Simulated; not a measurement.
# Y4F4S4, PBE: a self-consistent calculation at fixed positions

Program: an electronic-structure code (development build), plane waves with its own PAW datasets. The cell is a slab in vacuum. It was generated, and needn't be a real material.

## Input

Lengths are in Å, energies in eV and positions fractional. Keys for the starting density, mixing and convergence are left out.

```yaml
crystal:
  lattice:
    - [4.045624, 0.0, 0.0]
    - [-1.87678, -17.036318, 0.0]
    - [0.0, 0.0, 17.20741132]
  atoms:
    - { symbol: "Y", position: [0.348228, 0.973925, 0.54048384] }
    - { symbol: "Y", position: [0.082962, 0.479642, 0.41831667] }
    - { symbol: F, position: [0.445189, 0.2163, 0.58230106] }
    - { symbol: F, position: [0.204035, 0.731107, 0.4845161] }
    - { symbol: "Y", position: [0.952908, 0.221351, 0.50312179] }
    - { symbol: "Y", position: [0.678267, 0.708091, 0.55627961] }
    - { symbol: F, position: [0.653743, 0.747481, 0.41769894] }
    - { symbol: F, position: [0.462311, 0.242463, 0.45942125] }
    - { symbol: S, position: [0.91901, 0.068112, 0.47488405] }
    - { symbol: S, position: [0.646188, 0.557864, 0.50125881] }
    - { symbol: S, position: [0.035367, 0.394645, 0.54114752] }
    - { symbol: S, position: [0.768137, 0.879044, 0.582173] }
kpoints:
  mp_grid: { grid: [5, 1, 1], shift: [0.5, 0.0, 0.0] }
magnetization:
  spin_polarized: false
scf:
  occupations: { method: fermi_dirac }
hamiltonian:
  pseudopotentials: { kind: paw }
  xc: pbe
basis:
  ecutwfc: 420
efield:
  axis: 3
  dipole_correction: true
```

## Result

- Free energy: -22247.6469 eV per cell, -1853.9706 eV per atom (its zero depends on the PAW datasets)
- Energy extrapolated to zero smearing: -22247.5805 eV per cell
- Valence electrons: 96
- k-points at the start of the run: 3
- Spin: not polarised

Electrons near each atom are the smooth valence density's integral over a sphere (radii in Å: Y 1.40, F 0.96, S 1.32). The spheres may overlap, only waves up to 11 Å⁻¹ are summed, and the values aren't ionic charges.

| Atom | Electrons |
|---|---|
| Y 1 | 8.70 |
| Y 2 | 8.80 |
| F 3 | 6.67 |
| F 4 | 6.60 |
| Y 5 | 8.73 |
| Y 6 | 8.66 |
| F 7 | 6.57 |
| F 8 | 6.74 |
| S 9 | 5.33 |
| S 10 | 5.25 |
| S 11 | 5.14 |
| S 12 | 5.33 |

Long-wave Fourier components of the smooth valence density, as its integral over the cell times exp(-iG·r), in electrons:

| h k l | d, Å | Re | Im |
|---|---|---|---|
| 0 0 1 | 17.207 | -88.5 | 2.39 |
| 0 1 0 | 17.036 | -0.47 | 0.39 |
| 0 1 1 | 12.107 | 0.52 | 7.53 |
| 0 1 -1 | 12.107 | -0.34 | -6.92 |
| 0 0 2 | 8.604 | 68.8 | -4.10 |
| 0 2 0 | 8.518 | -16.4 | -4.73 |
| 0 1 2 | 7.680 | 0.31 | -13.7 |
| 0 1 -2 | 7.680 | 1.42 | 9.70 |
| 0 2 1 | 7.634 | 13.5 | 3.06 |
| 0 2 -1 | 7.634 | 17.4 | 7.55 |
| 0 2 2 | 6.053 | -9.44 | -3.52 |
| 0 2 -2 | 6.053 | -16.0 | -9.64 |
| 0 0 3 | 5.736 | -43.6 | 4.73 |
| 0 3 0 | 5.679 | -3.43 | -0.12 |

This state isn't known to be the ground state.
